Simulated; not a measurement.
# Y2C2I2, PBE: a self-consistent calculation at fixed positions

Program: an electronic-structure code (development build), plane waves with its own PAW datasets. The cell is strained, with displaced atoms. It was generated, and needn't be a real material.

## Input

Lengths are in Å, energies in eV and positions fractional. Keys for the starting density, mixing and convergence are left out.

```yaml
crystal:
  lattice:
    - [-0.008084, 3.748971, -0.00203]
    - [3.492181, -1.881986, 0.000447]
    - [0.528018, 0.004327, -10.145409]
  atoms:
    - { symbol: "Y", position: [0.147356, 0.291914, 0.871783] }
    - { symbol: "Y", position: [0.839419, 0.711732, 0.152225] }
    - { symbol: C, position: [0.479214, 0.841605, 0.957804] }
    - { symbol: C, position: [0.588342, 0.167141, 0.029192] }
    - { symbol: I, position: [0.165912, 0.352822, 0.323584] }
    - { symbol: I, position: [0.834494, 0.656472, 0.680393] }
kpoints:
  mp_grid: { grid: [6, 5, 2], shift: [0.5, 0.0, 0.5] }
magnetization:
  spin_polarized: false
scf:
  occupations: { method: cold, width: 0.0588 }
  lower_state_search: "off"
hamiltonian:
  pseudopotentials: { kind: paw }
  xc: pbe
basis:
  ecutwfc: 420
```

## Result

- Free energy: -23228.8080 eV per cell, -3871.4680 eV per atom (its zero depends on the PAW datasets)
- Energy extrapolated to zero smearing: -23228.8078 eV per cell
- Valence electrons: 64
- k-points at the start of the run: 30
- Spin: not polarised

Electrons near each atom are the smooth valence density's integral over a sphere (radii in Å: Y 1.40, C 1.06, I 1.40). The spheres may overlap, only waves up to 11 Å⁻¹ are summed, and the values aren't ionic charges.

| Atom | Electrons |
|---|---|
| Y 1 | 9.21 |
| Y 2 | 9.11 |
| C 3 | 4.16 |
| C 4 | 4.12 |
| I 5 | 15.29 |
| I 6 | 15.23 |

Long-wave Fourier components of the smooth valence density, as its integral over the cell times exp(-iG·r), in electrons:

| h k l | d, Å | Re | Im |
|---|---|---|---|
| 0 0 1 | 10.145 | 6.32 | -0.45 |
| 0 0 2 | 5.073 | -14.2 | 1.34 |
| 0 1 0 | 3.483 | -13.6 | 0.33 |
| 0 0 3 | 3.382 | 15.6 | 2.08 |
| 0 1 1 | 3.349 | -2.33 | -0.14 |
| 1 -1 0 | 3.307 | 12.7 | 1.43 |
| 1 0 0 | 3.295 | 12.8 | 1.30 |
| 0 1 -1 | 3.243 | 14.5 | -1.29 |
| 1 -1 -1 | 3.167 | -13.0 | 1.28 |
| 1 0 1 | 3.158 | -14.1 | 0.64 |
| 1 -1 1 | 3.123 | 7.20 | 0.94 |
| 1 0 -1 | 3.111 | 3.86 | 1.01 |
| 0 1 2 | 2.944 | 30.2 | -2.72 |
| 0 1 -2 | 2.804 | -10.3 | -1.59 |

This state isn't known to be the ground state.
